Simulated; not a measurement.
# I4VCu, HSE06: a self-consistent calculation at fixed positions

Program: an electronic-structure code (development build), plane waves with its own PAW datasets. The cell is a known structure type with other elements put in, at an estimated volume. It was generated, and needn't be a real material.

## Input

Lengths are in Å, energies in eV and positions fractional. Keys for the starting density, mixing and convergence are left out.

```yaml
crystal:
  lattice:
    - [0.0, 6.005874, 0.0]
    - [6.005874, 0.0, 0.0]
    - [3.002937, 3.002937, -5.638906]
  atoms:
    - { symbol: I, position: [0.63705, 0.62495, 0.24778], spin: 0.0 }
    - { symbol: I, position: [0.37505, 0.88483, 0.75222], spin: 0.0 }
    - { symbol: I, position: [0.11517, 0.12727, 0.24778], spin: 0.0 }
    - { symbol: I, position: [0.87273, 0.36295, 0.75222], spin: 0.0 }
    - { symbol: V, position: [0.75, 0.25, 0.5], spin: 2.0 }
    - { symbol: Cu, position: [0.5, 0.5, 0.0], spin: 1.0 }
kpoints:
  mp_grid: { grid: [2, 2, 2], shift: [0, 0, 0] }
magnetization:
  spin_polarized: true
scf:
  occupations: { method: methfessel_paxton, width: 0.0467 }
hamiltonian:
  pseudopotentials: { kind: paw }
  xc: hse06
total_charge: -1
basis:
  ecutwfc: 420
```

## Result

The hybrid ran on the mesh above. Its free energy and density were then corrected to a 4×4×3 mesh, by adding the change that a PBE run showed between the two meshes.

- Free energy: -39601.4441 eV per cell, -6600.2407 eV per atom (its zero depends on the PAW datasets)
- Valence electrons: 101
- Spin: collinear
- Total spin moment of the cell: about 3.0 μB

Electrons near each atom are the smooth valence density's integral over a sphere (radii in Å: I 1.40, V 1.40, Cu 1.40). The spheres may overlap, only waves up to 11 Å⁻¹ are summed, and the values aren't ionic charges. The spin moments are the program's own, from other spheres that don't overlap.

| Atom | Electrons | Spin moment, μB |
|---|---|---|
| I 1 | 15.28 | 0.00 |
| I 2 | 15.28 | 0.00 |
| I 3 | 15.28 | 0.00 |
| I 4 | 15.28 | 0.00 |
| V 5 | 12.34 | 2.37 |
| Cu 6 | 18.61 | 0.02 |

Long-wave Fourier components of the smooth valence density, as its integral over the cell times exp(-iG·r), in electrons:

| h k l | d, Å | Re | Im |
|---|---|---|---|
| 0 0 1 | 5.639 | 7.07 | 0.05 |
| 0 1 0 | 5.301 | -16.0 | -12.5 |
| 0 1 1 | 5.301 | -16.0 | 12.5 |
| 1 0 0 | 5.301 | -16.0 | 12.5 |
| 1 0 1 | 5.301 | -16.0 | -12.5 |
| 1 1 1 | 4.247 | 6.28 | 0.00 |
| 1 -1 0 | 4.247 | 6.33 | 0.00 |
| 1 1 0 | 3.392 | 24.5 | -44.6 |
| 1 1 2 | 3.392 | 24.5 | 44.6 |
| 1 -1 1 | 3.392 | 24.4 | -44.7 |
| 1 -1 -1 | 3.392 | 24.4 | 44.7 |
| 0 1 2 | 3.187 | -15.9 | -7.47 |
| 0 1 -1 | 3.187 | -15.9 | 7.47 |
| 1 0 2 | 3.187 | -15.8 | 7.47 |

This state isn't known to be the ground state.
